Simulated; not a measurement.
# Cl4Ni4Mn2, PBE: a self-consistent calculation at fixed positions

Program: an electronic-structure code (development build), plane waves with its own PAW datasets. The cell is a known structure type with other elements put in, then strained and with its atoms displaced. It was generated, and needn't be a real material.

## Input

Lengths are in Å, energies in eV and positions fractional. Keys for the starting density, mixing and convergence are left out.

```yaml
crystal:
  lattice:
    - [0.002711, -0.010177, 5.7816]
    - [6.350316, 0.003136, 0.002971]
    - [3.176783, 6.014659, -2.899913]
  atoms:
    - { symbol: Cl, position: [0.889962, 0.297947, 0.781246] }
    - { symbol: Cl, position: [0.061908, 0.716411, 0.191077] }
    - { symbol: Cl, position: [0.591542, 0.087608, 0.210697] }
    - { symbol: Cl, position: [0.327519, 0.956937, 0.767427] }
    - { symbol: Ni, position: [0.165123, 0.205712, 0.284313] }
    - { symbol: Ni, position: [0.875984, 0.779932, 0.71982] }
    - { symbol: Ni, position: [0.350434, 0.445417, 0.703987] }
    - { symbol: Ni, position: [0.642678, 0.53386, 0.291309] }
    - { symbol: Mn, position: [0.212437, 0.019914, 0.004203] }
    - { symbol: Mn, position: [0.738609, 0.022387, 0.004156] }
kpoints:
  mp_grid: { grid: [4, 3, 3], shift: [0.5, 0.0, 0.5] }
magnetization:
  spin_polarized: false
scf:
  occupations: { method: fermi_dirac }
  lower_state_search: "off"
hamiltonian:
  pseudopotentials: { kind: paw }
  xc: pbe
basis:
  ecutwfc: 420
```

## Result

- Free energy: -35464.2975 eV per cell, -3546.4297 eV per atom (its zero depends on the PAW datasets)
- Energy extrapolated to zero smearing: -35463.8756 eV per cell
- Valence electrons: 130
- k-points at the start of the run: 18
- Spin: not polarised

Electrons near each atom are the smooth valence density's integral over a sphere (radii in Å: Cl 1.28, Ni 1.38, Mn 1.40). The spheres may overlap, only waves up to 11 Å⁻¹ are summed, and the values aren't ionic charges.

| Atom | Electrons |
|---|---|
| Cl 1 | 6.35 |
| Cl 2 | 6.30 |
| Cl 3 | 6.27 |
| Cl 4 | 6.20 |
| Ni 5 | 16.88 |
| Ni 6 | 16.84 |
| Ni 7 | 16.91 |
| Ni 8 | 16.86 |
| Mn 9 | 14.93 |
| Mn 10 | 14.71 |

Long-wave Fourier components of the smooth valence density, as its integral over the cell times exp(-iG·r), in electrons:

| h k l | d, Å | Re | Im |
|---|---|---|---|
| 0 0 1 | 6.008 | 16.6 | -0.34 |
| 0 1 1 | 5.617 | 17.7 | -3.33 |
| 0 1 0 | 5.612 | 9.87 | -6.57 |
| 1 0 -1 | 5.217 | 2.43 | -3.36 |
| 1 0 0 | 5.203 | 4.33 | -3.15 |
| 1 1 0 | 4.277 | -6.17 | 2.54 |
| 1 -1 -1 | 4.273 | -5.86 | 1.64 |
| 1 -1 -2 | 3.488 | -32.7 | 7.26 |
| 1 1 -1 | 3.488 | 35.7 | -0.58 |
| 1 1 1 | 3.481 | -29.8 | 1.71 |
| 1 -1 0 | 3.477 | 38.1 | -9.15 |
| 0 1 2 | 3.389 | 43.7 | -1.45 |
| 0 1 -1 | 3.386 | 44.2 | -0.76 |
| 1 0 -2 | 3.298 | 2.94 | 3.23 |

This state isn't known to be the ground state.
